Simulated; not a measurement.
# Cd3F6, a composed functional: a self-consistent calculation at fixed positions

Program: an electronic-structure code (development build), plane waves with its own PAW datasets. The cell is a slab in vacuum. It was generated, and needn't be a real material.

## Input

Lengths are in Å, energies in eV and positions fractional. Keys for the starting density, mixing and convergence are left out.

```yaml
crystal:
  lattice:
    - [3.870832, 0.0, 0.0]
    - [-1.898825, -3.338792, 0.0]
    - [0.0, 0.0, 25.94306092]
  atoms:
    - { symbol: Cd, position: [0.938337, 0.994395, 0.3276406] }
    - { symbol: Cd, position: [0.667091, 0.392051, 0.44994718] }
    - { symbol: Cd, position: [0.299677, 0.653635, 0.57909146] }
    - { symbol: F, position: [0.653435, 0.4345, 0.36350462] }
    - { symbol: F, position: [0.303786, 0.690198, 0.48906233] }
    - { symbol: F, position: [0.956125, 0.070817, 0.60690149] }
    - { symbol: F, position: [0.973915, 0.054354, 0.41555289] }
    - { symbol: F, position: [0.627691, 0.39756, 0.53593456] }
    - { symbol: F, position: [0.292773, 0.726503, 0.6723594] }
kpoints:
  mp_grid: { grid: [5, 5, 1], shift: [0.5, 0.5, 0.0] }
magnetization:
  spin_polarized: false
scf:
  occupations: { method: gaussian, width: 0.0414 }
  lower_state_search: "off"
hamiltonian:
  pseudopotentials: { kind: paw }
  xc: { exchange: { slater: 0.25, pbe: 0.75 }, correlation: pbesol }
efield:
  axis: 3
  dipole_correction: true
basis:
  ecutwfc: 420
```

## Result

- Free energy: -29467.2397 eV per cell, -3274.1377 eV per atom (its zero depends on the PAW datasets)
- Energy extrapolated to zero smearing: -29467.2252 eV per cell
- Valence electrons: 102
- k-points at the start of the run: 13
- Spin: not polarised

Electrons near each atom are the smooth valence density's integral over a sphere (radii in Å: Cd 1.40, F 0.96). The spheres may overlap, only waves up to 11 Å⁻¹ are summed, and the values aren't ionic charges.

| Atom | Electrons |
|---|---|
| Cd 1 | 18.56 |
| Cd 2 | 18.50 |
| Cd 3 | 18.51 |
| F 4 | 6.67 |
| F 5 | 6.65 |
| F 6 | 6.61 |
| F 7 | 6.67 |
| F 8 | 6.66 |
| F 9 | 6.36 |

Long-wave Fourier components of the smooth valence density, as its integral over the cell times exp(-iG·r), in electrons:

| h k l | d, Å | Re | Im |
|---|---|---|---|
| 0 0 1 | 25.943 | -78.7 | -11.4 |
| 0 0 2 | 12.972 | 28.6 | 9.60 |
| 0 0 3 | 8.648 | 9.70 | 3.24 |
| 0 0 4 | 6.486 | -16.1 | -12.4 |
| 0 0 5 | 5.189 | 4.04 | 6.64 |
| 0 0 6 | 4.324 | 0.46 | 10.1 |
| 0 0 7 | 3.706 | 11.6 | -23.8 |
| 1 0 0 | 3.365 | 2.31 | 4.76 |
| 0 1 0 | 3.339 | -7.18 | 4.00 |
| 1 0 1 | 3.337 | 25.5 | -14.2 |
| 1 0 -1 | 3.337 | -17.8 | 7.06 |
| 1 -1 0 | 3.333 | 4.21 | 3.43 |
| 0 1 1 | 3.312 | -0.16 | -11.6 |
| 0 1 -1 | 3.312 | 25.5 | 8.65 |

This state isn't known to be the ground state.
